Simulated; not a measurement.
# NAuSr3, HSE06: a self-consistent calculation at fixed positions

Program: an electronic-structure code (development build), plane waves with its own PAW datasets. The cell is a known structure type with other elements put in, then strained and with its atoms displaced. It was generated, and needn't be a real material.

## Input

Lengths are in Å, energies in eV and positions fractional. Keys for the starting density, mixing and convergence are left out.

```yaml
crystal:
  lattice:
    - [5.106363, 0.059269, -0.057032]
    - [0.059269, 5.182362, 0.023458]
    - [-0.057032, 0.023458, 5.137398]
  atoms:
    - { symbol: "N", position: [0.494575, 0.480319, 0.491567] }
    - { symbol: Au, position: [0.013657, 0.978936, 0.002542] }
    - { symbol: Sr, position: [0.010435, 0.492448, 0.482202] }
    - { symbol: Sr, position: [0.4989, 0.995629, 0.49087] }
    - { symbol: Sr, position: [0.503649, 0.49328, 0.994729] }
kpoints:
  mp_grid: { grid: [2, 2, 2], shift: [0, 0, 0] }
magnetization:
  spin_polarized: false
scf:
  occupations: { method: fermi_dirac }
hamiltonian:
  pseudopotentials: { kind: paw }
  xc: hse06
basis:
  ecutwfc: 420
```

## Result

The hybrid ran on the mesh above. Its free energy and density were then corrected to a 4×4×4 mesh, by adding the change that a PBE run showed between the two meshes.

- Free energy: -24179.0140 eV per cell, -4835.8028 eV per atom (its zero depends on the PAW datasets)
- Valence electrons: 54
- k-points at the start of the run: 8
- Spin: not polarised

Electrons near each atom are the smooth valence density's integral over a sphere (radii in Å: N 1.02, Au 1.40, Sr 1.40). The spheres may overlap, only waves up to 11 Å⁻¹ are summed, and the values aren't ionic charges.

| Atom | Electrons |
|---|---|
| N 1 | 4.77 |
| Au 2 | 17.77 |
| Sr 3 | 8.10 |
| Sr 4 | 8.09 |
| Sr 5 | 8.09 |

Long-wave Fourier components of the smooth valence density, as its integral over the cell times exp(-iG·r), in electrons:

| h k l | d, Å | Re | Im |
|---|---|---|---|
| 0 1 0 | 5.181 | 3.96 | 1.09 |
| 0 0 1 | 5.136 | 4.11 | -1.51 |
| 1 0 0 | 5.104 | 3.99 | -1.91 |
| 1 1 0 | 3.679 | 12.2 | 1.32 |
| 0 1 1 | 3.665 | 12.1 | 2.32 |
| 1 0 -1 | 3.662 | 12.3 | 0.00 |
| 0 1 -1 | 3.631 | 12.0 | 2.08 |
| 1 -1 0 | 3.595 | 11.8 | -2.94 |
| 1 0 1 | 3.581 | 12.0 | -0.98 |
| 1 1 -1 | 3.004 | 22.0 | -0.40 |
| 1 1 1 | 2.978 | 21.9 | 0.70 |
| 1 -1 -1 | 2.977 | 21.5 | -3.67 |
| 1 -1 1 | 2.915 | 21.1 | -2.52 |
| 0 2 0 | 2.591 | 24.2 | 4.32 |

This state isn't known to be the ground state.
